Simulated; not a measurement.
# Zr5Pd4Si6, a composed functional: a self-consistent calculation at fixed positions

Program: an electronic-structure code (development build), plane waves with its own PAW datasets. The cell is a known structure type with other elements put in, at an estimated volume. It was generated, and needn't be a real material.

## Input

Lengths are in Å, energies in eV and positions fractional. Keys for the starting density, mixing and convergence are left out.

```yaml
crystal:
  lattice:
    - [-1.940241, 4.615458, 6.420307]
    - [3.880482, 0.0, 0.0]
    - [1.940241, 4.615458, -6.420307]
  atoms:
    - { symbol: Zr, position: [0.0, 0.0, 0.0] }
    - { symbol: Zr, position: [0.27248, 0.27248, 0.72752] }
    - { symbol: Zr, position: [0.72752, 0.72752, 0.27248] }
    - { symbol: Zr, position: [0.6719, 0.5, 0.6719] }
    - { symbol: Zr, position: [0.3281, 0.5, 0.3281] }
    - { symbol: Pd, position: [0.43572, 0.16844, 0.09884] }
    - { symbol: Pd, position: [0.90116, 0.16844, 0.56428] }
    - { symbol: Pd, position: [0.56428, 0.83156, 0.90116] }
    - { symbol: Pd, position: [0.09884, 0.83156, 0.43572] }
    - { symbol: Si, position: [0.72997, 0.35364, 0.02269] }
    - { symbol: Si, position: [0.97731, 0.35364, 0.27003] }
    - { symbol: Si, position: [0.27003, 0.64636, 0.97731] }
    - { symbol: Si, position: [0.02269, 0.64636, 0.72997] }
    - { symbol: Si, position: [0.41114, 0.91114, 0.58886] }
    - { symbol: Si, position: [0.58886, 0.08886, 0.41114] }
kpoints:
  mp_grid: { grid: [3, 5, 3], shift: [0.0, 0.5, 0.0] }
magnetization:
  spin_polarized: false
scf:
  occupations: { method: fermi_dirac, width: 0.0192 }
  lower_state_search: "off"
hamiltonian:
  pseudopotentials: { kind: paw }
  xc: { exchange: { b88: 0.89, pbe: 0.11 }, correlation: pbesol }
basis:
  ecutwfc: 420
```

## Result

- Free energy: -52864.0033 eV per cell, -3524.2669 eV per atom (its zero depends on the PAW datasets)
- Energy extrapolated to zero smearing: -52863.9985 eV per cell
- Valence electrons: 156
- k-points at the start of the run: 16
- Spin: not polarised

Electrons near each atom are the smooth valence density's integral over a sphere (radii in Å: Zr 1.40, Pd 1.40, Si 1.40). The spheres may overlap, only waves up to 11 Å⁻¹ are summed, and the values aren't ionic charges.

| Atom | Electrons |
|---|---|
| Zr 1 | 9.98 |
| Zr 2 | 10.31 |
| Zr 3 | 10.31 |
| Zr 4 | 10.26 |
| Zr 5 | 10.26 |
| Pd 6 | 17.80 |
| Pd 7 | 17.80 |
| Pd 8 | 17.80 |
| Pd 9 | 17.80 |
| Si 10 | 4.00 |
| Si 11 | 4.00 |
| Si 12 | 4.00 |
| Si 13 | 4.00 |
| Si 14 | 4.15 |
| Si 15 | 4.15 |

Long-wave Fourier components of the smooth valence density, as its integral over the cell times exp(-iG·r), in electrons:

| h k l | d, Å | Re | Im |
|---|---|---|---|
| 0 0 1 | 7.495 | -5.83 | 0.00 |
| 1 0 0 | 7.495 | -5.83 | 0.00 |
| 1 0 -1 | 6.420 | -23.3 | 0.00 |
| 1 0 1 | 4.615 | -36.5 | 0.00 |
| 1 0 -2 | 3.883 | 7.95 | 0.00 |
| 2 0 -1 | 3.883 | 7.95 | 0.00 |
| 0 0 2 | 3.748 | 13.7 | 0.00 |
| 2 0 0 | 3.748 | 13.7 | 0.00 |
| 0 1 0 | 3.715 | 15.5 | 0.00 |
| 1 -1 -1 | 3.715 | 15.5 | 0.00 |
| 0 1 1 | 3.577 | 14.3 | 0.00 |
| 1 -1 0 | 3.577 | 14.3 | 0.00 |
| 2 0 -2 | 3.210 | 1.10 | 0.00 |
| 0 1 -1 | 3.125 | 2.62 | 0.00 |

This state isn't known to be the ground state.
